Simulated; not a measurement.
# Sr2Ga2H2Si2, r2SCAN: a self-consistent calculation at fixed positions

Program: an electronic-structure code (development build), plane waves with its own PAW datasets. The cell is strained, with displaced atoms. It was generated, and needn't be a real material. It carries a charge of -1 e.

## Input

Lengths are in Å, energies in eV and positions fractional. Keys for the starting density, mixing and convergence are left out.

```yaml
crystal:
  lattice:
    - [2.081841, 3.332278, -4.945038]
    - [-2.132229, 3.411017, 0.035996]
    - [2.097189, 3.440434, 5.02988]
  atoms:
    - { symbol: Sr, position: [0.005377, 0.038953, 0.981869] }
    - { symbol: Sr, position: [0.496722, 0.99692, 0.505725] }
    - { symbol: Ga, position: [0.06077, 0.659589, 0.624706] }
    - { symbol: Ga, position: [0.529167, 0.680389, 0.105504] }
    - { symbol: H, position: [0.384429, 0.645733, 0.276121] }
    - { symbol: H, position: [0.910537, 0.641169, 0.796684] }
    - { symbol: Si, position: [0.446967, 0.333399, 0.879744] }
    - { symbol: Si, position: [0.963102, 0.321122, 0.391229] }
kpoints:
  mp_grid: { grid: [3, 5, 3], shift: [0.5, 0.0, 0.5] }
magnetization:
  spin_polarized: false
scf:
  occupations: { method: fermi_dirac }
  lower_state_search: "off"
hamiltonian:
  pseudopotentials: { kind: paw }
  xc: r2scan
total_charge: -1
basis:
  ecutwfc: 500
```

## Result

- Free energy: -15994.4511 eV per cell, -1999.3064 eV per atom (its zero depends on the PAW datasets)
- Energy extrapolated to zero smearing: -15994.4073 eV per cell
- Valence electrons: 57
- k-points at the start of the run: 23
- Spin: not polarised

Electrons near each atom are the smooth valence density's integral over a sphere (radii in Å: Sr 1.40, Ga 1.40, H 0.66, Si 1.40). The spheres may overlap, only waves up to 11 Å⁻¹ are summed, and the values aren't ionic charges.

| Atom | Electrons |
|---|---|
| Sr 1 | 8.20 |
| Sr 2 | 8.16 |
| Ga 3 | 12.57 |
| Ga 4 | 12.50 |
| H 5 | 0.74 |
| H 6 | 0.75 |
| Si 7 | 3.56 |
| Si 8 | 3.41 |

Long-wave Fourier components of the smooth valence density, as the integral over the cell of the density times exp(-iG·r), in electrons:

| h k l | d, Å | Re | Im |
|---|---|---|---|
| 0 0 1 | 5.842 | 0.86 | 2.36 |
| 1 0 0 | 5.762 | -0.46 | -3.04 |
| 1 0 -1 | 4.987 | -9.41 | -9.03 |
| 0 1 1 | 3.746 | 0.01 | -0.61 |
| 1 1 0 | 3.699 | 0.43 | -1.56 |
| 0 1 0 | 3.606 | -1.23 | 14.3 |
| 1 0 1 | 3.567 | -1.92 | 15.5 |
| 1 1 1 | 3.398 | -1.13 | -16.5 |
| 1 0 -2 | 3.030 | -0.40 | -1.49 |
| 2 0 -1 | 2.997 | -0.42 | 1.28 |
| 1 -1 -1 | 2.934 | 8.73 | 16.1 |
| 0 0 2 | 2.921 | 9.99 | -14.3 |
| 1 1 -1 | 2.909 | 24.7 | -9.33 |
| 2 0 0 | 2.881 | 25.5 | -7.18 |

This state isn't known to be the ground state.
